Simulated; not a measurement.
# B2V2, PBE: a self-consistent calculation at fixed positions

Program: an electronic-structure code (development build), plane waves with its own PAW datasets. The cell matches entry 2310100 of the Crystallography Open Database, at 0.988 times its volume per atom.

## Input

Lengths are in Å, energies in eV and positions fractional. Keys for the starting density, mixing and convergence are left out.

```yaml
crystal:
  lattice:
    - [3.087732, 0.0, 0.0]
    - [1.543866, -4.068834, 0.0]
    - [0.0, 0.0, -2.968207]
  atoms:
    - { symbol: B, position: [0.44, 0.12, 0.75] }
    - { symbol: B, position: [0.56, 0.88, 0.25] }
    - { symbol: V, position: [0.146, 0.708, 0.75] }
    - { symbol: V, position: [0.854, 0.292, 0.25] }
kpoints:
  mp_grid: { grid: [6, 5, 6], shift: [0.5, 0.0, 0.0] }
magnetization:
  spin_polarized: false
scf:
  occupations: { method: fermi_dirac, width: 0.1264 }
  lower_state_search: "off"
hamiltonian:
  pseudopotentials: { kind: paw }
  xc: pbe
basis:
  ecutwfc: 420
```

## Result

- Free energy: -6140.0832 eV per cell, -1535.0208 eV per atom (its zero depends on the PAW datasets)
- Energy extrapolated to zero smearing: -6140.0453 eV per cell
- Valence electrons: 32
- k-points at the start of the run: 60
- Spin: not polarised

Electrons near each atom are the smooth valence density's integral over a sphere (radii in Å: B 1.15, V 1.40). The spheres may overlap, only waves up to 11 Å⁻¹ are summed, and the values aren't ionic charges.

| Atom | Electrons |
|---|---|
| B 1 | 3.35 |
| B 2 | 3.35 |
| V 3 | 12.73 |
| V 4 | 12.73 |

Long-wave Fourier components of the smooth valence density, as its integral over the cell times exp(-iG·r), in electrons:

| h k l | d, Å | Re | Im |
|---|---|---|---|
| 0 1 0 | 4.069 | -2.34 | 0.00 |
| 1 0 0 | 2.887 | 7.40 | 0.00 |
| 1 1 0 | 2.887 | 7.40 | 0.00 |
| 0 1 1 | 2.398 | -12.0 | 0.00 |
| 0 1 -1 | 2.398 | 12.0 | 0.00 |
| 1 0 1 | 2.070 | 9.75 | 0.00 |
| 1 0 -1 | 2.070 | -9.75 | 0.00 |
| 1 1 1 | 2.070 | -9.75 | 0.00 |
| 1 1 -1 | 2.070 | 9.75 | 0.00 |
| 1 2 0 | 2.038 | -11.1 | 0.00 |
| 1 -1 0 | 2.038 | -11.1 | 0.00 |
| 0 2 0 | 2.034 | -9.86 | 0.00 |
| 1 2 1 | 1.680 | -3.77 | 0.00 |
| 1 2 -1 | 1.680 | 3.77 | 0.00 |

This state isn't known to be the ground state.
